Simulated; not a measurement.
# Ca6As6, PBE: a self-consistent calculation at fixed positions

Program: an electronic-structure code (development build), plane waves with its own PAW datasets. The cell is strained, with displaced atoms. It was generated, and needn't be a real material.

## Input

Lengths are in Å, energies in eV and positions fractional. Keys for the starting density, mixing and convergence are left out.

```yaml
crystal:
  lattice:
    - [8.098012, 0.145575, 0.105289]
    - [-3.922935, 6.938387, -0.073473]
    - [0.079335, -0.018122, 5.876135]
  atoms:
    - { symbol: Ca, position: [0.64148, 0.010664, 0.501808] }
    - { symbol: Ca, position: [0.362202, 0.354128, 0.501339] }
    - { symbol: Ca, position: [3.9e-05, 0.642579, 0.49449] }
    - { symbol: As, position: [0.011554, 0.997962, 0.277823] }
    - { symbol: As, position: [0.000233, 0.003475, 0.713035] }
    - { symbol: As, position: [0.34286, 0.663223, 0.227568] }
    - { symbol: As, position: [0.324113, 0.668219, 0.780805] }
    - { symbol: As, position: [0.67033, 0.317102, 0.213667] }
    - { symbol: As, position: [0.674129, 0.349621, 0.775999] }
    - { symbol: Ca, position: [0.302325, 0.982564, 0.988336] }
    - { symbol: Ca, position: [0.703347, 0.710568, 0.971999] }
    - { symbol: Ca, position: [0.981416, 0.301451, 0.01871] }
kpoints:
  mp_grid: { grid: [3, 3, 3], shift: [0.0, 0.5, 0.0] }
magnetization:
  spin_polarized: false
scf:
  occupations: { method: fermi_dirac }
  lower_state_search: "off"
hamiltonian:
  pseudopotentials: { kind: paw }
  xc: pbe
basis:
  ecutwfc: 420
```

## Result

- Free energy: -40050.7509 eV per cell, -3337.5626 eV per atom (its zero depends on the PAW datasets)
- Energy extrapolated to zero smearing: -40050.7470 eV per cell
- Valence electrons: 150
- k-points at the start of the run: 14
- Spin: not polarised

Electrons near each atom are the smooth valence density's integral over a sphere (radii in Å: Ca 1.40, As 1.40). The spheres may overlap, only waves up to 11 Å⁻¹ are summed, and the values aren't ionic charges.

| Atom | Electrons |
|---|---|
| Ca 1 | 8.41 |
| Ca 2 | 8.40 |
| Ca 3 | 8.41 |
| As 4 | 14.08 |
| As 5 | 14.10 |
| As 6 | 14.03 |
| As 7 | 14.05 |
| As 8 | 14.09 |
| As 9 | 14.07 |
| Ca 10 | 8.45 |
| Ca 11 | 8.44 |
| Ca 12 | 8.46 |

Long-wave Fourier components of the smooth valence density, as the integral over the cell of the density times exp(-iG·r), in electrons:

| h k l | d, Å | Re | Im |
|---|---|---|---|
| 1 0 0 | 7.120 | 1.71 | 0.71 |
| 0 1 0 | 7.008 | 1.60 | 0.37 |
| 1 -1 0 | 6.901 | -2.00 | -0.74 |
| 0 0 1 | 5.875 | 4.09 | 0.83 |
| 1 0 1 | 4.577 | -5.64 | 1.22 |
| 1 -1 1 | 4.532 | -4.45 | 2.41 |
| 0 1 -1 | 4.517 | -1.78 | 2.21 |
| 1 0 -1 | 4.487 | -3.29 | 1.88 |
| 0 1 1 | 4.487 | -7.14 | -0.46 |
| 1 -1 -1 | 4.417 | -8.31 | -1.06 |
| 1 1 0 | 4.111 | 53.0 | -1.00 |
| 2 -1 0 | 4.046 | 49.9 | -3.57 |
| 1 -2 0 | 3.984 | 49.9 | -2.07 |
| 2 0 0 | 3.560 | -1.45 | 1.00 |

This state isn't known to be the ground state.
